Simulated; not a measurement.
# B4COCl6, r2SCAN: a self-consistent calculation at fixed positions

Program: an electronic-structure code (development build), plane waves with its own PAW datasets. The cell is disordered. It was generated, and needn't be a real material.

## Input

Lengths are in Å, energies in eV and positions fractional. Keys for the starting density, mixing and convergence are left out.

```yaml
crystal:
  lattice:
    - [6.649645, -0.672082, -0.135445]
    - [-0.458955, 6.402176, -0.578952]
    - [0.458546, 1.086774, 7.09658]
  atoms:
    - { symbol: B, position: [0.334143, 0.986746, 0.592014] }
    - { symbol: B, position: [0.319734, 0.729739, 0.925839] }
    - { symbol: B, position: [0.621121, 0.218162, 0.000394] }
    - { symbol: B, position: [0.377596, 0.377163, 0.735194] }
    - { symbol: C, position: [0.897646, 0.576267, 0.894905] }
    - { symbol: O, position: [0.033604, 0.204972, 0.921715] }
    - { symbol: Cl, position: [0.087691, 0.588828, 0.526277] }
    - { symbol: Cl, position: [0.358329, 0.418398, 0.243691] }
    - { symbol: Cl, position: [0.674283, 0.736626, 0.585598] }
    - { symbol: Cl, position: [0.150174, 0.954867, 0.221613] }
    - { symbol: Cl, position: [0.749713, 0.21906, 0.600616] }
    - { symbol: Cl, position: [0.692367, 0.807999, 0.152028] }
kpoints:
  mp_grid: { grid: [3, 3, 3], shift: [0.5, 0.5, 0.5] }
magnetization:
  spin_polarized: false
scf:
  occupations: { method: fermi_dirac }
  lower_state_search: "off"
hamiltonian:
  pseudopotentials: { kind: paw }
  xc: r2scan
basis:
  ecutwfc: 500
```

## Result

- Free energy: -7917.6489 eV per cell, -659.8041 eV per atom (its zero depends on the PAW datasets)
- Energy extrapolated to zero smearing: -7917.4434 eV per cell
- Valence electrons: 64
- k-points at the start of the run: 14
- Spin: not polarised

Electrons near each atom are the smooth valence density's integral over a sphere (radii in Å: B 1.15, C 1.06, O 0.95, Cl 1.28). The spheres may overlap, only waves up to 11 Å⁻¹ are summed, and the values aren't ionic charges.

| Atom | Electrons |
|---|---|
| B 1 | 1.73 |
| B 2 | 1.72 |
| B 3 | 1.71 |
| B 4 | 1.74 |
| C 5 | 2.72 |
| O 6 | 5.16 |
| Cl 7 | 5.95 |
| Cl 8 | 5.97 |
| Cl 9 | 5.96 |
| Cl 10 | 5.92 |
| Cl 11 | 5.96 |
| Cl 12 | 5.94 |

Long-wave Fourier components of the smooth valence density, as its integral over the cell times exp(-iG·r), in electrons:

| h k l | d, Å | Re | Im |
|---|---|---|---|
| 0 0 1 | 7.177 | -1.44 | 0.09 |
| 1 0 0 | 6.584 | 2.78 | 1.12 |
| 0 1 0 | 6.340 | -2.38 | 2.30 |
| 1 -1 0 | 5.015 | 4.18 | 4.05 |
| 1 0 1 | 4.947 | -4.85 | 0.96 |
| 0 1 1 | 4.906 | 8.65 | -7.40 |
| 1 0 -1 | 4.761 | 9.36 | -5.06 |
| 0 1 -1 | 4.610 | -0.93 | -0.24 |
| 1 1 0 | 4.221 | -2.17 | 0.12 |
| 1 -1 -1 | 4.150 | 8.50 | 11.3 |
| 1 -1 1 | 4.072 | 4.73 | -7.45 |
| 1 1 1 | 3.748 | 4.28 | -6.96 |
| 0 0 2 | 3.588 | 2.15 | -9.11 |
| 1 1 -1 | 3.537 | -3.15 | -4.40 |

This state isn't known to be the ground state.
